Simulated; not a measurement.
# Gd4Pb2Rh4, r2SCAN: a self-consistent calculation at fixed positions

Program: an electronic-structure code (development build), plane waves with its own PAW datasets. The cell is a known structure type with other elements put in, at an estimated volume. It was generated, and needn't be a real material.

## Input

Lengths are in Å, energies in eV and positions fractional. Keys for the starting density, mixing and convergence are left out.

```yaml
crystal:
  lattice:
    - [7.743583, 0.0, 0.0]
    - [0.0, 7.743583, 0.0]
    - [0.0, 0.0, 3.637764]
  atoms:
    - { symbol: Gd, position: [0.1727, 0.6727, 0.5] }
    - { symbol: Gd, position: [0.3273, 0.1727, 0.5] }
    - { symbol: Gd, position: [0.8273, 0.3273, 0.5] }
    - { symbol: Gd, position: [0.6727, 0.8273, 0.5] }
    - { symbol: Pb, position: [0.0, 0.0, 0.0] }
    - { symbol: Pb, position: [0.5, 0.5, 0.0] }
    - { symbol: Rh, position: [0.3749, 0.8749, 0.0] }
    - { symbol: Rh, position: [0.1251, 0.3749, 0.0] }
    - { symbol: Rh, position: [0.6251, 0.1251, 0.0] }
    - { symbol: Rh, position: [0.8749, 0.6251, 0.0] }
kpoints:
  mp_grid: { grid: [3, 3, 5], shift: [0.0, 0.0, 0.0] }
magnetization:
  spin_polarized: false
scf:
  occupations: { method: methfessel_paxton, width: 0.0653 }
hamiltonian:
  pseudopotentials: { kind: paw }
  xc: r2scan
basis:
  ecutwfc: 500
```

## Result

- Free energy: -86861.9643 eV per cell, -8686.1964 eV per atom (its zero depends on the PAW datasets)
- Energy extrapolated to zero smearing: -86861.9632 eV per cell
- Valence electrons: 168
- k-points at the start of the run: 23 (the crystal's symmetry wasn't imposed)
- Spin: not polarised

Electrons near each atom are the smooth valence density's integral over a sphere (radii in Å: Gd 1.40, Pb 1.40, Rh 1.40). The spheres may overlap, only waves up to 11 Å⁻¹ are summed, and the values aren't ionic charges.

| Atom | Electrons |
|---|---|
| Gd 1 | 15.94 |
| Gd 2 | 15.94 |
| Gd 3 | 15.94 |
| Gd 4 | 15.94 |
| Pb 5 | 12.12 |
| Pb 6 | 12.12 |
| Rh 7 | 16.33 |
| Rh 8 | 16.33 |
| Rh 9 | 16.33 |
| Rh 10 | 16.33 |

Long-wave Fourier components of the smooth valence density, as its integral over the cell times exp(-iG·r), in electrons:

| h k l | d, Å | Re | Im |
|---|---|---|---|
| 1 1 0 | 5.476 | -19.8 | 0.00 |
| 1 -1 0 | 5.476 | -19.8 | 0.00 |
| 0 2 0 | 3.872 | -9.91 | 0.00 |
| 2 0 0 | 3.872 | -9.91 | 0.00 |
| 0 0 1 | 3.638 | 18.8 | 0.00 |
| 1 2 0 | 3.463 | -0.30 | 0.00 |
| 1 -2 0 | 3.463 | 0.30 | 0.00 |
| 2 1 0 | 3.463 | 0.30 | 0.00 |
| 2 -1 0 | 3.463 | -0.30 | 0.00 |
| 1 1 1 | 3.030 | 2.80 | 0.00 |
| 1 1 -1 | 3.030 | 2.80 | 0.00 |
| 1 -1 1 | 3.030 | 2.80 | 0.00 |
| 1 -1 -1 | 3.030 | 2.80 | 0.00 |
| 2 2 0 | 2.738 | 25.9 | 0.00 |

This state isn't known to be the ground state.
